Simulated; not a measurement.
# NaZn4As3, PBE: a self-consistent calculation at fixed positions

Program: an electronic-structure code (development build), plane waves with its own PAW datasets. The cell matches entry 4326072 of the Crystallography Open Database, at 0.986 times its volume per atom.

## Input

Lengths are in Å, energies in eV and positions fractional. Keys for the starting density, mixing and convergence are left out.

```yaml
crystal:
  lattice:
    - [2.074601, 3.593307, 0.0]
    - [-2.074601, 3.593307, 0.0]
    - [0.0, -2.395538, 10.900266]
  atoms:
    - { symbol: Na, position: [0.5, 0.5, 0.5] }
    - { symbol: Zn, position: [0.09206, 0.09206, 0.27618] }
    - { symbol: Zn, position: [0.90794, 0.90794, 0.72382] }
    - { symbol: Zn, position: [0.3006, 0.3006, 0.9018] }
    - { symbol: Zn, position: [0.6994, 0.6994, 0.0982] }
    - { symbol: As, position: [0.22599, 0.22599, 0.67797] }
    - { symbol: As, position: [0.77401, 0.77401, 0.32203] }
    - { symbol: As, position: [0.0, 0.0, 0.0] }
kpoints:
  mp_grid: { grid: [5, 5, 2], shift: [0.5, 0.5, 0.5] }
magnetization:
  spin_polarized: false
scf:
  occupations: { method: fermi_dirac }
  lower_state_search: "off"
hamiltonian:
  pseudopotentials: { kind: paw }
  xc: pbe
basis:
  ecutwfc: 420
```

## Result

- Free energy: -29333.0632 eV per cell, -3666.6329 eV per atom (its zero depends on the PAW datasets)
- Energy extrapolated to zero smearing: -29333.0592 eV per cell
- Valence electrons: 102
- k-points at the start of the run: 15
- Spin: not polarised

Electrons near each atom are the smooth valence density's integral over a sphere (radii in Å: Na 1.40, Zn 1.40, As 1.40). The spheres may overlap, only waves up to 11 Å⁻¹ are summed, and the values aren't ionic charges.

| Atom | Electrons |
|---|---|
| Na 1 | 8.29 |
| Zn 2 | 11.34 |
| Zn 3 | 11.34 |
| Zn 4 | 11.26 |
| Zn 5 | 11.26 |
| As 6 | 14.28 |
| As 7 | 14.28 |
| As 8 | 14.20 |

Long-wave Fourier components of the smooth valence density, as its integral over the cell times exp(-iG·r), in electrons:

| h k l | d, Å | Re | Im |
|---|---|---|---|
| 0 0 1 | 10.900 | 8.21 | 0.00 |
| 0 0 2 | 5.450 | -8.25 | 0.00 |
| 0 0 3 | 3.633 | 29.9 | 0.00 |
| 1 0 0 | 3.572 | 17.1 | 0.00 |
| 0 1 0 | 3.572 | 17.1 | 0.00 |
| 1 1 -1 | 3.572 | 17.1 | 0.00 |
| 0 1 -1 | 3.510 | -10.4 | 0.00 |
| 1 0 -1 | 3.510 | -10.4 | 0.00 |
| 1 1 0 | 3.510 | -10.4 | 0.00 |
| 0 1 1 | 3.290 | 28.4 | 0.00 |
| 1 0 1 | 3.290 | 28.4 | 0.00 |
| 1 1 -2 | 3.290 | 28.4 | 0.00 |
| 0 1 -2 | 3.149 | -16.0 | 0.00 |
| 1 0 -2 | 3.149 | -16.0 | 0.00 |

This state isn't known to be the ground state.
